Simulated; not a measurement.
# Li2CuO2, revPBE with spin-orbit coupling: a self-consistent calculation at fixed positions

Program: an electronic-structure code (development build), plane waves with its own PAW datasets. The cell matches entry 1006072 of the Crystallography Open Database, at 1.038 times its volume per atom.

## Input

Lengths are in Å, energies in eV and positions fractional. Keys for the starting density, mixing and convergence are left out.

```yaml
crystal:
  lattice:
    - [-1.85033901, 1.4481887, 4.74797209]
    - [1.85033901, -1.4481887, 4.74797209]
    - [1.85033901, 1.4481887, -4.74797209]
  atoms:
    - { symbol: Li, position: [0.2869, 0.7869, 0.5] }
    - { symbol: Li, position: [0.7131, 0.2131, 0.5] }
    - { symbol: Cu, position: [0.0, 0.5, 0.5], spin: 1, spin_axis: [0.34928, 0.27337, -0.89625] }
    - { symbol: O, position: [0.3577, 0.3577, 0.0] }
    - { symbol: O, position: [0.6423, 0.6423, 0.0] }
kpoints:
  mp_grid: { grid: [6, 5, 8], shift: [0.0, 0.5, 0.0] }
magnetization:
  noncollinear: true
  spin_orbit: true
scf:
  occupations: { method: fermi_dirac, width: 0.057 }
hamiltonian:
  pseudopotentials: { kind: paw_fr }
  xc: revpbe
basis:
  ecutwfc: 420
```

## Result

- Free energy: -8179.0280 eV per cell, -1635.8056 eV per atom (its zero depends on the PAW datasets)
- Energy extrapolated to zero smearing: -8179.0269 eV per cell
- Valence electrons: 37
- k-points at the start of the run: 122
- Spin: spinor wavefunctions
- Total spin moment of the cell: about (0.1, 0.3, -0.9) μB

Electrons near each atom are the smooth valence density's integral over a sphere (radii in Å: Li 1.40, Cu 1.40, O 0.95). The spheres may overlap, only waves up to 11 Å⁻¹ are summed, and the values aren't ionic charges. The spin moments are the program's own, under a smooth weight round each atom that overlaps its neighbours', so an atom can show some of a neighbour's spin and they needn't add up to the total.

| Atom | Electrons | Spin moment (x, y, z), μB |
|---|---|---|
| Li 1 | 3.68 | 0.00, 0.01, -0.04 |
| Li 2 | 3.68 | 0.00, 0.01, -0.04 |
| Cu 3 | 18.91 | 0.04, 0.17, -0.56 |
| O 4 | 5.69 | 0.02, 0.07, -0.23 |
| O 5 | 5.69 | 0.02, 0.07, -0.23 |

Long-wave Fourier components of the smooth valence density, as its integral over the cell times exp(-iG·r), in electrons:

| h k l | d, Å | Re | Im |
|---|---|---|---|
| 1 1 -1 | 4.748 | 10.2 | 0.00 |
| 1 0 -1 | 3.448 | -20.5 | 0.00 |
| 0 1 0 | 3.448 | -20.5 | 0.00 |
| 0 1 -1 | 2.770 | 7.72 | 0.00 |
| 1 0 0 | 2.770 | 7.72 | 0.00 |
| 2 1 -2 | 2.405 | -8.21 | 0.00 |
| 1 2 -1 | 2.405 | -8.21 | 0.00 |
| 2 2 -2 | 2.374 | 8.10 | 0.00 |
| 0 0 1 | 2.281 | -8.64 | 0.00 |
| 1 -1 0 | 2.281 | -8.64 | 0.00 |
| 1 2 -2 | 2.137 | 20.0 | 0.00 |
| 2 1 -1 | 2.137 | 20.0 | 0.00 |
| 1 1 -2 | 2.056 | -10.3 | 0.00 |
| 1 1 0 | 2.056 | -10.3 | 0.00 |

This state isn't known to be the ground state.
